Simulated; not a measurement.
# HgSe, PBE: a self-consistent calculation at fixed positions

Program: an electronic-structure code (development build), plane waves with its own PAW datasets. The cell matches entry 1011199 of the Crystallography Open Database, at 1.052 times its volume per atom.

## Input

Lengths are in Å, energies in eV and positions fractional. Keys for the starting density, mixing and convergence are left out.

```yaml
crystal:
  lattice:
    - [0.0, 3.071905, 3.071905]
    - [3.071905, 0.0, 3.071905]
    - [3.071905, 3.071905, 0.0]
  atoms:
    - { symbol: Hg, position: [0.0, 0.0, 0.0] }
    - { symbol: Se, position: [0.25, 0.25, 0.25] }
kpoints:
  mp_grid: { grid: [5, 5, 5], shift: [0.0, 0.0, 0.0] }
magnetization:
  spin_polarized: false
scf:
  occupations: { method: fermi_dirac }
  lower_state_search: "off"
hamiltonian:
  pseudopotentials: { kind: paw }
  xc: pbe
basis:
  ecutwfc: 420
```

## Result

- Free energy: -19282.9147 eV per cell, -9641.4573 eV per atom (its zero depends on the PAW datasets)
- Energy extrapolated to zero smearing: -19282.9124 eV per cell
- Valence electrons: 36
- k-points at the start of the run: 10
- Spin: not polarised

Electrons near each atom are the smooth valence density's integral over a sphere (radii in Å: Hg 1.40, Se 1.40). The spheres may overlap, only waves up to 11 Å⁻¹ are summed, and the values aren't ionic charges.

| Atom | Electrons |
|---|---|
| Hg 1 | 18.61 |
| Se 2 | 15.01 |

Long-wave Fourier components of the smooth valence density, as its integral over the cell times exp(-iG·r), in electrons:

| h k l | d, Å | Re | Im |
|---|---|---|---|
| 0 0 1 | 3.547 | 14.1 | -12.0 |
| 0 1 0 | 3.547 | 14.1 | -12.0 |
| 1 0 0 | 3.547 | 14.1 | -12.0 |
| 1 1 1 | 3.547 | 14.1 | 12.0 |
| 0 1 1 | 3.072 | 1.70 | 0.00 |
| 1 0 1 | 3.072 | 1.70 | 0.00 |
| 1 1 0 | 3.072 | 1.70 | 0.00 |
| 0 1 -1 | 2.172 | 17.2 | 0.00 |
| 1 0 -1 | 2.172 | 17.2 | 0.00 |
| 1 1 2 | 2.172 | 17.2 | 0.00 |
| 1 2 1 | 2.172 | 17.2 | 0.00 |
| 1 -1 0 | 2.172 | 17.2 | 0.00 |
| 2 1 1 | 2.172 | 17.2 | 0.00 |
| 0 1 2 | 1.852 | 6.81 | 7.16 |

This state isn't known to be the ground state.
